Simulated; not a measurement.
# O6Pb2Mg, a composed functional: a self-consistent calculation at fixed positions

Program: an electronic-structure code (development build), plane waves with its own PAW datasets. The cell is a crystal's, with a point defect. It was generated, and needn't be a real material.

## Input

Lengths are in Å, energies in eV and positions fractional. Keys for the starting density, mixing and convergence are left out.

```yaml
crystal:
  lattice:
    - [-0.115576, 3.794307, 3.680226]
    - [3.783918, -0.231536, 3.796186]
    - [3.785146, 3.911495, -0.232764]
  atoms:
    - { symbol: O, position: [0.742941, 0.241825, 0.271691] }
    - { symbol: O, position: [0.275073, 0.715643, 0.284877] }
    - { symbol: O, position: [0.252108, 0.74257, 0.740613] }
    - { symbol: O, position: [0.739814, 0.264765, 0.744341] }
    - { symbol: O, position: [0.244032, 0.260075, 0.750261] }
    - { symbol: O, position: [0.741599, 0.715065, 0.267946] }
    - { symbol: Pb, position: [0.246661, 0.24184, 0.254961] }
    - { symbol: Pb, position: [0.754151, 0.773608, 0.718484] }
    - { symbol: Mg, position: [0.984981, 0.010222, 0.003934] }
kpoints:
  mp_grid: { grid: [4, 4, 4], shift: [0.0, 0.0, 0.5] }
magnetization:
  spin_polarized: false
scf:
  occupations: { method: fermi_dirac, width: 0.089 }
  lower_state_search: "off"
hamiltonian:
  pseudopotentials: { kind: paw }
  xc: { exchange: { b88: 0.65, pbe: 0.35 }, correlation: lyp }
total_charge: -2
basis:
  ecutwfc: 420
```

## Result

- Free energy: -29149.5304 eV per cell, -3238.8367 eV per atom (its zero depends on the PAW datasets)
- Energy extrapolated to zero smearing: -29149.3357 eV per cell
- Valence electrons: 76
- k-points at the start of the run: 32
- Spin: not polarised

Electrons near each atom are the smooth valence density's integral over a sphere (radii in Å: O 0.95, Pb 1.40, Mg 1.40). The spheres may overlap, only waves up to 11 Å⁻¹ are summed, and the values aren't ionic charges.

| Atom | Electrons |
|---|---|
| O 1 | 5.58 |
| O 2 | 5.48 |
| O 3 | 5.53 |
| O 4 | 5.55 |
| O 5 | 5.54 |
| O 6 | 5.51 |
| Pb 7 | 11.88 |
| Pb 8 | 11.89 |
| Mg 9 | 10.24 |

Long-wave Fourier components of the smooth valence density, as its integral over the cell times exp(-iG·r), in electrons:

| h k l | d, Å | Re | Im |
|---|---|---|---|
| 0 0 1 | 4.619 | 2.95 | -0.16 |
| 0 1 0 | 4.613 | 7.16 | -0.93 |
| 1 0 0 | 4.441 | 7.05 | 0.86 |
| 1 1 1 | 4.266 | 5.37 | 0.02 |
| 1 0 1 | 3.955 | 0.10 | 0.07 |
| 1 1 0 | 3.842 | 0.12 | 0.74 |
| 0 1 1 | 3.840 | -0.27 | -1.54 |
| 0 1 -1 | 2.888 | 12.9 | -3.75 |
| 1 -1 0 | 2.799 | 12.4 | 2.62 |
| 1 0 -1 | 2.761 | 12.0 | -1.27 |
| 1 1 2 | 2.713 | 12.0 | 2.94 |
| 1 2 1 | 2.673 | 11.8 | -2.51 |
| 2 1 1 | 2.640 | 11.7 | 1.49 |
| 1 -1 1 | 2.448 | 6.13 | 0.15 |

This state isn't known to be the ground state.
